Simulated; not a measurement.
# Pr2Ir4, PBE: a self-consistent calculation at fixed positions

Program: an electronic-structure code (development build), plane waves with its own PAW datasets. The cell is strained, with displaced atoms. It was generated, and needn't be a real material.

## Input

Lengths are in Å, energies in eV and positions fractional. Keys for the starting density, mixing and convergence are left out.

```yaml
crystal:
  lattice:
    - [-0.011352, 3.769373, 3.942784]
    - [3.651673, 0.170782, 3.76065]
    - [3.781315, 3.716882, 0.04114]
  atoms:
    - { symbol: Pr, position: [0.978269, 0.007984, 0.013414] }
    - { symbol: Pr, position: [0.244367, 0.265593, 0.238915] }
    - { symbol: Ir, position: [0.626686, 0.611337, 0.637041] }
    - { symbol: Ir, position: [0.122219, 0.61772, 0.640116] }
    - { symbol: Ir, position: [0.630452, 0.631603, 0.103008] }
    - { symbol: Ir, position: [0.643749, 0.116029, 0.621349] }
kpoints:
  mp_grid: { grid: [4, 4, 4], shift: [0.0, 0.5, 0.0] }
magnetization:
  spin_polarized: true
scf:
  occupations: { method: fermi_dirac }
hamiltonian:
  pseudopotentials: { kind: paw }
  xc: pbe
basis:
  ecutwfc: 420
```

## Result

- Free energy: -61614.1676 eV per cell, -10269.0279 eV per atom (its zero depends on the PAW datasets)
- Energy extrapolated to zero smearing: -61613.9655 eV per cell
- Valence electrons: 94
- k-points at the start of the run: 32
- Spin: collinear
- Total spin moment of the cell: about 3.7 μB

Electrons near each atom are the smooth valence density's integral over a sphere (radii in Å: Pr 1.40, Ir 1.40). The spheres may overlap, only waves up to 11 Å⁻¹ are summed, and the values aren't ionic charges. The spin moments are the program's own, from other spheres that don't overlap.

| Atom | Electrons | Spin moment, μB |
|---|---|---|
| Pr 1 | 10.70 | 1.84 |
| Pr 2 | 10.67 | 1.87 |
| Ir 3 | 16.27 | -0.11 |
| Ir 4 | 16.26 | -0.11 |
| Ir 5 | 16.32 | -0.11 |
| Ir 6 | 16.37 | -0.11 |

Long-wave Fourier components of the smooth valence density, as the integral over the cell of the density times exp(-iG·r), in electrons:

| h k l | d, Å | Re | Im |
|---|---|---|---|
| 1 0 0 | 4.401 | -8.03 | 12.8 |
| 1 1 1 | 4.390 | -10.1 | -9.88 |
| 0 0 1 | 4.324 | -6.79 | 11.9 |
| 0 1 0 | 4.127 | -10.9 | 9.11 |
| 1 1 0 | 3.824 | -0.03 | 1.15 |
| 0 1 1 | 3.719 | -2.63 | -0.87 |
| 1 0 1 | 3.651 | -2.40 | -0.39 |
| 2 1 1 | 2.724 | 9.33 | -0.03 |
| 1 0 -1 | 2.719 | 9.43 | 0.76 |
| 1 1 2 | 2.650 | 9.14 | -2.34 |
| 1 2 1 | 2.616 | 8.81 | -1.23 |
| 0 1 -1 | 2.564 | 8.36 | 3.15 |
| 1 -1 0 | 2.562 | 8.44 | 2.34 |
| 2 1 0 | 2.348 | 13.1 | 16.1 |

This state isn't known to be the ground state. An open f shell has many self-consistent states, and a run often ends in a higher one.
